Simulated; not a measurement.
# KAs, a composed functional: a self-consistent calculation at fixed positions

Program: an electronic-structure code (development build), plane waves with its own PAW datasets. The system is an isolated atom, molecule or cluster in a periodic box.

## Input

Lengths are in Å, energies in eV and positions fractional. Keys for the starting density, mixing and convergence are left out.

```yaml
crystal:
  lattice:
    - [14.487229, 0.0, 0.0]
    - [0.0, 11.610856, 0.0]
    - [0.0, 0.0, 10.002728]
  atoms:
    - { symbol: K, position: [0.165737, 0.608029, 0.438939] }
    - { symbol: As, position: [0.457392, 0.612579, 0.428978] }
kpoints:
  mp_grid: { grid: [1, 1, 1], shift: [0.0, 0.0, 0.0] }
magnetization:
  spin_polarized: false
scf:
  occupations: { method: fermi_dirac }
  lower_state_search: "off"
hamiltonian:
  pseudopotentials: { kind: paw }
  xc: { exchange: rpbe, correlation: pbe }
basis:
  ecutwfc: 420
```

## Result

- Free energy: -6400.8592 eV per cell, -3200.4296 eV per atom (its zero depends on the PAW datasets)
- Energy extrapolated to zero smearing: -6400.6866 eV per cell
- Valence electrons: 24
- k-points at the start of the run: 1
- Spin: not polarised

Electrons near each atom are the smooth valence density's integral over a sphere (radii in Å: K 1.40, As 1.40). The spheres may overlap, only waves up to 11 Å⁻¹ are summed, and the values aren't ionic charges.

| Atom | Electrons |
|---|---|
| K 1 | 7.77 |
| As 2 | 13.53 |

Long-wave Fourier components of the smooth valence density, as its integral over the cell times exp(-iG·r), in electrons:

| h k l | d, Å | Re | Im |
|---|---|---|---|
| 1 0 0 | 14.487 | -10.5 | -11.2 |
| 0 1 0 | 11.611 | -17.6 | 14.8 |
| 0 0 1 | 10.003 | -20.7 | -9.34 |
| 1 1 0 | 9.060 | 14.4 | 1.64 |
| 1 -1 0 | 9.060 | 0.77 | 14.9 |
| 1 0 1 | 8.231 | 4.70 | 14.2 |
| 1 0 -1 | 8.231 | 13.1 | 5.20 |
| 0 1 1 | 7.578 | 21.0 | -5.89 |
| 0 1 -1 | 7.578 | 9.48 | -19.7 |
| 2 0 0 | 7.244 | 8.19 | 0.71 |
| 1 1 1 | 6.715 | -12.1 | -7.42 |
| 1 1 -1 | 6.715 | -12.6 | 4.27 |
| 1 -1 1 | 6.715 | 5.46 | -13.6 |
| 1 -1 -1 | 6.715 | -6.46 | -12.1 |

This state isn't known to be the ground state.
